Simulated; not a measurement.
# YbNi2Si2, HSE06: a self-consistent calculation at fixed positions

Program: an electronic-structure code (development build), plane waves with its own PAW datasets. The cell is a known structure type with other elements put in, then strained and with its atoms displaced. It was generated, and needn't be a real material.

## Input

Lengths are in Å, energies in eV and positions fractional. Keys for the starting density, mixing and convergence are left out.

```yaml
crystal:
  lattice:
    - [-0.022587, 4.033977, 0.022711]
    - [4.052363, -0.022587, -0.031362]
    - [2.051529, 1.979161, -4.731857]
  atoms:
    - { symbol: Yb, position: [0.032875, 0.000871, 0.014017] }
    - { symbol: Ni, position: [0.758035, 0.273973, 0.493525] }
    - { symbol: Ni, position: [0.205157, 0.77174, 0.51725] }
    - { symbol: Si, position: [0.423959, 0.428673, 0.232126] }
    - { symbol: Si, position: [0.586339, 0.635504, 0.71896] }
kpoints:
  mp_grid: { grid: [3, 3, 2], shift: [0, 0, 0] }
magnetization:
  spin_polarized: false
scf:
  occupations: { method: fermi_dirac, width: 0.1119 }
hamiltonian:
  pseudopotentials: { kind: paw }
  xc: hse06
basis:
  ecutwfc: 420
```

## Result

The hybrid ran on the mesh above. Its free energy and density were then corrected to a 5×5×4 mesh, by adding the change that a PBE run showed between the two meshes.

- Free energy: -26744.4643 eV per cell, -5348.8929 eV per atom (its zero depends on the PAW datasets)
- Valence electrons: 68
- k-points at the start of the run: 10
- Spin: not polarised

Electrons near each atom are the smooth valence density's integral over a sphere (radii in Å: Yb 1.40, Ni 1.38, Si 1.40). The spheres may overlap, only waves up to 11 Å⁻¹ are summed, and the values aren't ionic charges.

| Atom | Electrons |
|---|---|
| Yb 1 | 22.15 |
| Ni 2 | 17.98 |
| Ni 3 | 17.98 |
| Si 4 | 3.53 |
| Si 5 | 3.79 |

Long-wave Fourier components of the smooth valence density, as its integral over the cell times exp(-iG·r), in electrons:

| h k l | d, Å | Re | Im |
|---|---|---|---|
| 0 0 1 | 4.727 | -12.0 | -0.72 |
| 0 1 1 | 3.745 | 14.4 | -1.28 |
| 1 0 0 | 3.725 | 19.9 | -3.13 |
| 0 1 0 | 3.704 | 15.5 | 0.50 |
| 1 0 1 | 3.695 | 13.4 | -5.79 |
| 1 -1 0 | 2.874 | -8.03 | -9.71 |
| 1 1 1 | 2.843 | -9.63 | -3.21 |
| 0 1 2 | 2.506 | 18.7 | -3.28 |
| 1 0 -1 | 2.497 | 9.18 | -2.71 |
| 1 -1 -1 | 2.477 | 37.4 | 5.29 |
| 1 0 2 | 2.470 | 14.7 | -5.17 |
| 0 1 -1 | 2.469 | 17.0 | 0.77 |
| 1 1 2 | 2.439 | 37.1 | -7.78 |
| 1 -1 1 | 2.436 | 37.2 | 1.33 |

This state isn't known to be the ground state.
